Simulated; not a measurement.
# In10Yb2Rh2, r2SCAN: a self-consistent calculation at fixed positions

Program: an electronic-structure code (development build), plane waves with its own PAW datasets. The cell is a slab in vacuum. It was generated, and needn't be a real material.

## Input

Lengths are in Å, energies in eV and positions fractional. Keys for the starting density, mixing and convergence are left out.

```yaml
crystal:
  lattice:
    - [7.332369, 0.0, 0.0]
    - [0.132381, -4.544507, 0.0]
    - [0.0, 0.0, 24.02102124]
  atoms:
    - { symbol: In, position: [0.005024, 0.497107, 0.36372288] }
    - { symbol: In, position: [0.979841, 0.508475, 0.54429875] }
    - { symbol: Yb, position: [0.001616, 0.980999, 0.45367307], spin: 1.0 }
    - { symbol: Yb, position: [0.009185, 0.939146, 0.64213763], spin: 1.0 }
    - { symbol: Rh, position: [0.518291, 0.997827, 0.4520118], spin: 1.0 }
    - { symbol: Rh, position: [0.499831, 0.015669, 0.63999109], spin: 1.0 }
    - { symbol: In, position: [0.309392, 0.017682, 0.36116292] }
    - { symbol: In, position: [0.311432, 0.040824, 0.54102864] }
    - { symbol: In, position: [0.305079, 0.522311, 0.45378635] }
    - { symbol: In, position: [0.321065, 0.457493, 0.63504449] }
    - { symbol: In, position: [0.671786, 0.989501, 0.35385673] }
    - { symbol: In, position: [0.706906, 0.010125, 0.55263637] }
    - { symbol: In, position: [0.690398, 0.495134, 0.44904266] }
    - { symbol: In, position: [0.737098, 0.48496, 0.64614327] }
kpoints:
  mp_grid: { grid: [3, 4, 1], shift: [0.5, 0.0, 0.0] }
magnetization:
  spin_polarized: true
scf:
  occupations: { method: fermi_dirac }
hamiltonian:
  pseudopotentials: { kind: paw }
  xc: r2scan
efield:
  axis: 3
  dipole_correction: true
basis:
  ecutwfc: 500
```

## Result

- Free energy: -96562.0126 eV per cell, -6897.2866 eV per atom (its zero depends on the PAW datasets)
- Energy extrapolated to zero smearing: -96561.8435 eV per cell
- Valence electrons: 212
- k-points at the start of the run: 7
- Spin: collinear, with every site's spin moment under 0.01 μB

Electrons near each atom are the smooth valence density's integral over a sphere (radii in Å: In 1.40, Yb 1.40, Rh 1.40). The spheres may overlap, only waves up to 11 Å⁻¹ are summed, and the values aren't ionic charges.

| Atom | Electrons |
|---|---|
| In 1 | 11.42 |
| In 2 | 11.58 |
| Yb 3 | 22.13 |
| Yb 4 | 22.04 |
| Rh 5 | 16.56 |
| Rh 6 | 16.36 |
| In 7 | 11.52 |
| In 8 | 11.60 |
| In 9 | 11.61 |
| In 10 | 11.65 |
| In 11 | 11.48 |
| In 12 | 11.61 |
| In 13 | 11.66 |
| In 14 | 11.53 |

Long-wave Fourier components of the smooth valence density, as its integral over the cell times exp(-iG·r), in electrons:

| h k l | d, Å | Re | Im |
|---|---|---|---|
| 0 0 1 | 24.021 | -167 | 13.0 |
| 0 0 2 | 12.011 | 64.6 | -10.7 |
| 0 0 3 | 8.007 | 24.3 | -9.42 |
| 1 0 0 | 7.329 | 4.68 | 2.28 |
| 1 0 1 | 7.010 | -5.32 | -0.10 |
| 1 0 -1 | 7.010 | -2.68 | -2.33 |
| 1 0 2 | 6.256 | 3.86 | -2.25 |
| 1 0 -2 | 6.256 | 0.70 | 0.95 |
| 0 0 4 | 6.005 | -49.6 | 34.7 |
| 1 0 3 | 5.406 | -1.22 | 2.66 |
| 1 0 -3 | 5.406 | 0.29 | -0.56 |
| 0 0 5 | 4.804 | 16.4 | -47.9 |
| 1 0 4 | 4.645 | -0.34 | -1.73 |
| 1 0 -4 | 4.645 | 0.05 | 2.24 |

This state isn't known to be the ground state.
